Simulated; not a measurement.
# H2Al2Sr, PBE: a self-consistent calculation at fixed positions

Program: an electronic-structure code (development build), plane waves with its own PAW datasets. The cell matches entry 1521079 of the Crystallography Open Database, at 1.042 times its volume per atom.

## Input

Lengths are in Å, energies in eV and positions fractional. Keys for the starting density, mixing and convergence are left out.

```yaml
crystal:
  lattice:
    - [2.293571, 3.972577, 0.0]
    - [-2.293571, 3.972577, 0.0]
    - [0.0, 0.0, 4.785922]
  atoms:
    - { symbol: H, position: [0.3333, 0.3334, 0.0976] }
    - { symbol: H, position: [0.6667, 0.6666, 0.9024] }
    - { symbol: Al, position: [0.3333, 0.3334, 0.4589] }
    - { symbol: Al, position: [0.6667, 0.6666, 0.5411] }
    - { symbol: Sr, position: [0.0, 0.0, 0.0] }
kpoints:
  mp_grid: { grid: [5, 5, 4], shift: [0.0, 0.0, 0.0] }
magnetization:
  spin_polarized: false
scf:
  occupations: { method: fermi_dirac }
  lower_state_search: "off"
hamiltonian:
  pseudopotentials: { kind: paw }
  xc: pbe
basis:
  ecutwfc: 420
```

## Result

- Free energy: -4652.4408 eV per cell, -930.4882 eV per atom (its zero depends on the PAW datasets)
- Energy extrapolated to zero smearing: -4652.4336 eV per cell
- Valence electrons: 18
- k-points at the start of the run: 33
- Spin: not polarised

Electrons near each atom are the smooth valence density's integral over a sphere (radii in Å: H 0.66, Al 1.40, Sr 1.40). The spheres may overlap, only waves up to 11 Å⁻¹ are summed, and the values aren't ionic charges.

| Atom | Electrons |
|---|---|
| H 1 | 0.66 |
| H 2 | 0.66 |
| Al 3 | 2.14 |
| Al 4 | 2.14 |
| Sr 5 | 8.00 |

Long-wave Fourier components of the smooth valence density, as its integral over the cell times exp(-iG·r), in electrons:

| h k l | d, Å | Re | Im |
|---|---|---|---|
| 0 0 1 | 4.786 | 5.18 | 0.00 |
| 0 1 0 | 3.973 | 4.03 | 0.00 |
| 1 0 0 | 3.973 | 4.03 | 0.00 |
| 1 1 0 | 3.973 | 4.03 | 0.00 |
| 0 1 1 | 3.057 | 3.61 | 0.00 |
| 0 1 -1 | 3.057 | 5.62 | 0.00 |
| 1 0 1 | 3.057 | 3.61 | 0.00 |
| 1 0 -1 | 3.057 | 5.62 | 0.00 |
| 1 1 1 | 3.057 | 5.62 | 0.00 |
| 1 1 -1 | 3.057 | 3.61 | 0.00 |
| 0 0 2 | 2.393 | 4.03 | 0.00 |
| 1 2 0 | 2.294 | 4.14 | 0.00 |
| 1 -1 0 | 2.294 | 4.14 | 0.00 |
| 2 1 0 | 2.294 | 4.14 | 0.00 |

This state isn't known to be the ground state.
